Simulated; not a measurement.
# Mg2Mn2In2, PBE: a self-consistent calculation at fixed positions

Program: an electronic-structure code (development build), plane waves with its own PAW datasets. The cell is a known structure type with other elements put in, at an estimated volume. It was generated, and needn't be a real material.

## Input

Lengths are in Å, energies in eV and positions fractional. Keys for the starting density, mixing and convergence are left out.

```yaml
crystal:
  lattice:
    - [4.173665, 0.0, 0.0]
    - [0.0, 4.173665, 0.0]
    - [0.0, 0.0, 6.898184]
  atoms:
    - { symbol: Mg, position: [0.0, 0.5, 0.165] }
    - { symbol: Mg, position: [0.5, 0.0, 0.835] }
    - { symbol: Mn, position: [0.0, 0.0, 0.0] }
    - { symbol: Mn, position: [0.5, 0.5, 0.0] }
    - { symbol: In, position: [0.0, 0.5, 0.742] }
    - { symbol: In, position: [0.5, 0.0, 0.258] }
kpoints:
  mp_grid: { grid: [4, 4, 3], shift: [0.0, 0.0, 0.0] }
magnetization:
  spin_polarized: false
scf:
  occupations: { method: fermi_dirac }
  lower_state_search: "off"
hamiltonian:
  pseudopotentials: { kind: paw }
  xc: pbe
basis:
  ecutwfc: 420
```

## Result

- Free energy: -22836.2126 eV per cell, -3806.0354 eV per atom (its zero depends on the PAW datasets)
- Energy extrapolated to zero smearing: -22836.0345 eV per cell
- Valence electrons: 76
- k-points at the start of the run: 12
- Spin: not polarised

Electrons near each atom are the smooth valence density's integral over a sphere (radii in Å: Mg 1.40, Mn 1.40, In 1.40). The spheres may overlap, only waves up to 11 Å⁻¹ are summed, and the values aren't ionic charges.

| Atom | Electrons |
|---|---|
| Mg 1 | 9.56 |
| Mg 2 | 9.56 |
| Mn 3 | 14.79 |
| Mn 4 | 14.79 |
| In 5 | 11.54 |
| In 6 | 11.54 |

Long-wave Fourier components of the smooth valence density, as its integral over the cell times exp(-iG·r), in electrons:

| h k l | d, Å | Re | Im |
|---|---|---|---|
| 0 0 1 | 6.898 | 36.1 | 0.00 |
| 0 1 1 | 3.571 | 0.00 | -4.17 |
| 0 1 -1 | 3.571 | 0.00 | 4.17 |
| 1 0 1 | 3.571 | 0.00 | 4.17 |
| 1 0 -1 | 3.571 | 0.00 | -4.17 |
| 0 0 2 | 3.449 | -1.36 | 0.00 |
| 1 1 0 | 2.951 | -8.14 | 0.00 |
| 1 -1 0 | 2.951 | -8.14 | 0.00 |
| 1 1 1 | 2.713 | 13.1 | 0.00 |
| 1 1 -1 | 2.713 | 13.1 | 0.00 |
| 1 -1 1 | 2.713 | 13.1 | 0.00 |
| 1 -1 -1 | 2.713 | 13.1 | 0.00 |
| 0 1 2 | 2.659 | 0.00 | 13.2 |
| 0 1 -2 | 2.659 | 0.00 | -13.2 |

This state isn't known to be the ground state.
